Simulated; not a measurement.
# Ag8Se4, r2SCAN: a self-consistent calculation at fixed positions

Program: an electronic-structure code (development build), plane waves with its own PAW datasets. The cell is a known structure type with other elements put in, at an estimated volume. It was generated, and needn't be a real material.

## Input

Lengths are in Å, energies in eV and positions fractional. Keys for the starting density, mixing and convergence are left out.

```yaml
crystal:
  lattice:
    - [4.236707, 0.0, 0.0]
    - [0.0, 5.955307, 0.0]
    - [-0.549623, 0.0, 8.233727]
  atoms:
    - { symbol: Ag, position: [0.7402, 0.0326, 0.2921] }
    - { symbol: Ag, position: [0.7598, 0.5326, 0.2079] }
    - { symbol: Ag, position: [0.2598, 0.9674, 0.7079] }
    - { symbol: Ag, position: [0.2402, 0.4674, 0.7921] }
    - { symbol: Ag, position: [0.2564, 0.2962, 0.4303] }
    - { symbol: Ag, position: [0.2436, 0.7962, 0.0697] }
    - { symbol: Ag, position: [0.7436, 0.7038, 0.5697] }
    - { symbol: Ag, position: [0.7564, 0.2038, 0.9303] }
    - { symbol: Se, position: [0.224, 0.266, 0.1068] }
    - { symbol: Se, position: [0.276, 0.766, 0.3932] }
    - { symbol: Se, position: [0.776, 0.734, 0.8932] }
    - { symbol: Se, position: [0.724, 0.234, 0.6068] }
kpoints:
  mp_grid: { grid: [4, 3, 3], shift: [0.0, 0.0, 0.5] }
magnetization:
  spin_polarized: false
scf:
  occupations: { method: fermi_dirac }
  lower_state_search: "off"
hamiltonian:
  pseudopotentials: { kind: paw }
  xc: r2scan
basis:
  ecutwfc: 500
```

## Result

- Free energy: -82743.1380 eV per cell, -6895.2615 eV per atom (its zero depends on the PAW datasets)
- Energy extrapolated to zero smearing: -82743.1179 eV per cell
- Valence electrons: 216
- k-points at the start of the run: 14
- Spin: not polarised

Electrons near each atom are the smooth valence density's integral over a sphere (radii in Å: Ag 1.40, Se 1.40). The spheres may overlap, only waves up to 11 Å⁻¹ are summed, and the values aren't ionic charges.

| Atom | Electrons |
|---|---|
| Ag 1 | 18.05 |
| Ag 2 | 18.05 |
| Ag 3 | 18.05 |
| Ag 4 | 18.05 |
| Ag 5 | 18.20 |
| Ag 6 | 18.20 |
| Ag 7 | 18.20 |
| Ag 8 | 18.20 |
| Se 9 | 15.26 |
| Se 10 | 15.26 |
| Se 11 | 15.26 |
| Se 12 | 15.26 |

Long-wave Fourier components of the smooth valence density, as the integral over the cell of the density times exp(-iG·r), in electrons:

| h k l | d, Å | Re | Im |
|---|---|---|---|
| 0 1 1 | 4.825 | -4.09 | 0.00 |
| 0 1 -1 | 4.825 | -4.09 | 0.00 |
| 0 0 2 | 4.117 | -1.76 | 0.00 |
| 1 0 -1 | 3.867 | 8.61 | 0.00 |
| 1 0 1 | 3.663 | 10.0 | 0.00 |
| 1 1 0 | 3.447 | -3.46 | 0.00 |
| 1 -1 0 | 3.447 | -3.46 | 0.00 |
| 0 1 2 | 3.386 | 0.46 | 0.00 |
| 0 1 -2 | 3.386 | -0.46 | 0.00 |
| 1 1 -1 | 3.243 | 11.2 | 0.00 |
| 1 -1 -1 | 3.243 | -11.2 | 0.00 |
| 1 1 1 | 3.120 | 4.93 | 0.00 |
| 1 -1 1 | 3.120 | -4.93 | 0.00 |
| 0 2 0 | 2.978 | -38.3 | 0.00 |

This state isn't known to be the ground state.
